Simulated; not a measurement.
# Ag8Se4, r2SCAN: a self-consistent calculation at fixed positions

Program: an electronic-structure code (development build), plane waves with its own PAW datasets. The cell is strained, with displaced atoms. It was generated, and needn't be a real material.

## Input

Lengths are in Å, energies in eV and positions fractional. Keys for the starting density, mixing and convergence are left out.

```yaml
crystal:
  lattice:
    - [4.146205, 0.134214, -0.200022]
    - [0.218846, 7.323482, 0.165708]
    - [-0.358626, 0.182208, 8.127695]
  atoms:
    - { symbol: Ag, position: [0.785865, 0.113392, 0.455972] }
    - { symbol: Ag, position: [0.666256, 0.877515, 0.955368] }
    - { symbol: Ag, position: [0.363697, 0.400008, 0.544631] }
    - { symbol: Ag, position: [0.19564, 0.569045, 0.035142] }
    - { symbol: Ag, position: [0.527624, 0.751482, 0.335314] }
    - { symbol: Ag, position: [0.037907, 0.220545, 0.87557] }
    - { symbol: Ag, position: [0.029521, 0.726937, 0.637365] }
    - { symbol: Ag, position: [0.48985, 0.295914, 0.146549] }
    - { symbol: Se, position: [0.115785, 0.021097, 0.143959] }
    - { symbol: Se, position: [0.437972, 0.018637, 0.635595] }
    - { symbol: Se, position: [0.598244, 0.504426, 0.875808] }
    - { symbol: Se, position: [0.948338, 0.485315, 0.324362] }
kpoints:
  mp_grid: { grid: [4, 3, 3], shift: [0.0, 0.0, 0.5] }
magnetization:
  spin_polarized: false
scf:
  occupations: { method: fermi_dirac }
  lower_state_search: "off"
hamiltonian:
  pseudopotentials: { kind: paw }
  xc: r2scan
basis:
  ecutwfc: 500
```

## Result

- Free energy: -82743.1221 eV per cell, -6895.2602 eV per atom (its zero depends on the PAW datasets)
- Energy extrapolated to zero smearing: -82743.1126 eV per cell
- Valence electrons: 216
- k-points at the start of the run: 19
- Spin: not polarised

Electrons near each atom are the smooth valence density's integral over a sphere (radii in Å: Ag 1.40, Se 1.40). The spheres may overlap, only waves up to 11 Å⁻¹ are summed, and the values aren't ionic charges.

| Atom | Electrons |
|---|---|
| Ag 1 | 18.16 |
| Ag 2 | 17.97 |
| Ag 3 | 18.08 |
| Ag 4 | 18.38 |
| Ag 5 | 17.97 |
| Ag 6 | 18.01 |
| Ag 7 | 17.88 |
| Ag 8 | 18.21 |
| Se 9 | 15.08 |
| Se 10 | 15.18 |
| Se 11 | 15.27 |
| Se 12 | 15.15 |

Long-wave Fourier components of the smooth valence density, as the integral over the cell of the density times exp(-iG·r), in electrons:

| h k l | d, Å | Re | Im |
|---|---|---|---|
| 0 0 1 | 8.094 | 6.31 | -5.69 |
| 0 1 0 | 7.306 | -8.49 | -6.01 |
| 0 1 1 | 5.562 | -8.88 | 3.71 |
| 0 1 -1 | 5.294 | -2.87 | -7.39 |
| 1 0 0 | 4.127 | -10.1 | -4.48 |
| 0 0 2 | 4.047 | 26.1 | -1.68 |
| 1 0 -1 | 3.825 | 2.01 | -10.1 |
| 1 1 0 | 3.698 | -4.54 | 16.0 |
| 0 2 0 | 3.653 | 10.8 | -2.79 |
| 0 1 2 | 3.617 | -2.04 | -19.6 |
| 1 0 1 | 3.544 | 5.47 | -1.03 |
| 1 -1 0 | 3.497 | 6.80 | 17.3 |
| 0 1 -2 | 3.468 | 2.72 | 8.60 |
| 1 1 -1 | 3.442 | 8.01 | -8.73 |

This state isn't known to be the ground state.
